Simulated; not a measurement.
# LuBr2O2, r2SCAN: a self-consistent calculation at fixed positions

Program: an electronic-structure code (development build), plane waves with its own PAW datasets. The cell is a crystal's, with a point defect. It was generated, and needn't be a real material.

## Input

Lengths are in Å, energies in eV and positions fractional. Keys for the starting density, mixing and convergence are left out.

```yaml
crystal:
  lattice:
    - [3.791113, 0.00088, -0.004781]
    - [0.00088, 3.752521, 0.020805]
    - [-0.01061, 0.046167, 8.315962]
  atoms:
    - { symbol: Lu, position: [0.76713, 0.753047, 0.380983] }
    - { symbol: Br, position: [0.291125, 0.269627, 0.160966] }
    - { symbol: Br, position: [0.721994, 0.703559, 0.840938] }
    - { symbol: O, position: [0.786353, 0.245443, 0.501461] }
    - { symbol: O, position: [0.291824, 0.741884, 0.492222] }
kpoints:
  mp_grid: { grid: [5, 5, 2], shift: [0.5, 0.0, 0.0] }
magnetization:
  spin_polarized: false
scf:
  occupations: { method: methfessel_paxton, width: 0.0614 }
hamiltonian:
  pseudopotentials: { kind: paw }
  xc: r2scan
basis:
  ecutwfc: 500
```

## Result

- Free energy: -21466.0783 eV per cell, -4293.2157 eV per atom (its zero depends on the PAW datasets)
- Energy extrapolated to zero smearing: -21466.0791 eV per cell
- Valence electrons: 51
- k-points at the start of the run: 26
- Spin: not polarised

Electrons near each atom are the smooth valence density's integral over a sphere (radii in Å: Lu 1.40, Br 1.40, O 0.95). The spheres may overlap, only waves up to 11 Å⁻¹ are summed, and the values aren't ionic charges.

| Atom | Electrons |
|---|---|
| Lu 1 | 23.18 |
| Br 2 | 6.01 |
| Br 3 | 5.69 |
| O 4 | 5.49 |
| O 5 | 5.51 |

Long-wave Fourier components of the smooth valence density, as its integral over the cell times exp(-iG·r), in electrons:

| h k l | d, Å | Re | Im |
|---|---|---|---|
| 0 0 1 | 8.316 | -22.1 | -16.1 |
| 0 0 2 | 4.158 | 8.15 | 20.3 |
| 1 0 0 | 3.791 | 0.17 | 19.1 |
| 0 1 0 | 3.752 | -1.35 | 18.9 |
| 1 0 -1 | 3.453 | -8.49 | -12.5 |
| 1 0 1 | 3.446 | 4.32 | -14.5 |
| 0 1 1 | 3.435 | 6.13 | -14.2 |
| 0 1 -1 | 3.406 | -7.96 | -12.8 |
| 1 0 -2 | 2.805 | 20.8 | -0.38 |
| 0 1 2 | 2.801 | -20.9 | 1.39 |
| 1 0 2 | 2.798 | -19.7 | 3.29 |
| 0 0 3 | 2.772 | -2.60 | -13.3 |
| 0 1 -2 | 2.770 | 21.5 | 1.49 |
| 1 1 0 | 2.668 | -11.8 | 0.18 |

This state isn't known to be the ground state.
